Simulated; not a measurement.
# NBiCa3Pb3Lu, PBE: a self-consistent calculation at fixed positions

Program: an electronic-structure code (development build), plane waves with its own PAW datasets. The cell is a stack of two films. It was generated, and needn't be a real material.

## Input

Lengths are in Å, energies in eV and positions fractional. Keys for the starting density, mixing and convergence are left out.

```yaml
crystal:
  lattice:
    - [4.916119, 0.014644, -0.000381]
    - [0.014644, 4.888642, 0.020373]
    - [-0.000828, 0.044244, 10.712172]
  atoms:
    - { symbol: "N", position: [0.851741, 0.757236, 0.369873] }
    - { symbol: Bi, position: [0.359902, 0.26568, 0.10968] }
    - { symbol: Ca, position: [0.84496, 0.760484, 0.109738] }
    - { symbol: Ca, position: [0.349567, 0.742662, 0.340447] }
    - { symbol: Ca, position: [0.846557, 0.261873, 0.349484] }
    - { symbol: Pb, position: [0.738348, 0.017554, 0.610699] }
    - { symbol: Pb, position: [0.207481, 0.547309, 0.62509] }
    - { symbol: Pb, position: [0.209134, 0.02175, 0.840836] }
    - { symbol: Lu, position: [0.730822, 0.525771, 0.835183] }
kpoints:
  mp_grid: { grid: [4, 4, 2], shift: [0.5, 0.0, 0.0] }
magnetization:
  spin_polarized: false
scf:
  occupations: { method: fermi_dirac }
  lower_state_search: "off"
hamiltonian:
  pseudopotentials: { kind: paw }
  xc: pbe
basis:
  ecutwfc: 420
```

## Result

- Free energy: -68685.5365 eV per cell, -7631.7263 eV per atom (its zero depends on the PAW datasets)
- Energy extrapolated to zero smearing: -68685.4558 eV per cell
- Valence electrons: 117
- k-points at the start of the run: 16
- Spin: not polarised

Electrons near each atom are the smooth valence density's integral over a sphere (radii in Å: N 1.02, Bi 1.40, Ca 1.40, Pb 1.40, Lu 1.40). The spheres may overlap, only waves up to 11 Å⁻¹ are summed, and the values aren't ionic charges.

| Atom | Electrons |
|---|---|
| N 1 | 4.61 |
| Bi 2 | 12.93 |
| Ca 3 | 8.42 |
| Ca 4 | 8.50 |
| Ca 5 | 8.52 |
| Pb 6 | 12.00 |
| Pb 7 | 12.03 |
| Pb 8 | 12.03 |
| Lu 9 | 22.72 |

Long-wave Fourier components of the smooth valence density, as its integral over the cell times exp(-iG·r), in electrons:

| h k l | d, Å | Re | Im |
|---|---|---|---|
| 0 0 1 | 10.712 | 4.17 | 15.5 |
| 0 0 2 | 5.356 | -15.4 | 6.67 |
| 1 0 0 | 4.916 | 1.78 | 12.0 |
| 0 1 0 | 4.888 | -11.1 | 4.61 |
| 1 0 -1 | 4.468 | 2.37 | -2.26 |
| 1 0 1 | 4.468 | -13.2 | 1.08 |
| 0 1 1 | 4.461 | -7.65 | -14.1 |
| 0 1 -1 | 4.433 | -3.80 | 2.41 |
| 0 1 2 | 3.626 | 0.18 | -11.1 |
| 1 0 -2 | 3.622 | 13.8 | -7.25 |
| 1 0 2 | 3.621 | -14.1 | -0.58 |
| 0 1 -2 | 3.596 | 13.7 | 5.73 |
| 0 0 3 | 3.571 | -8.92 | -3.38 |
| 1 1 0 | 3.477 | -3.47 | -4.31 |

This state isn't known to be the ground state.
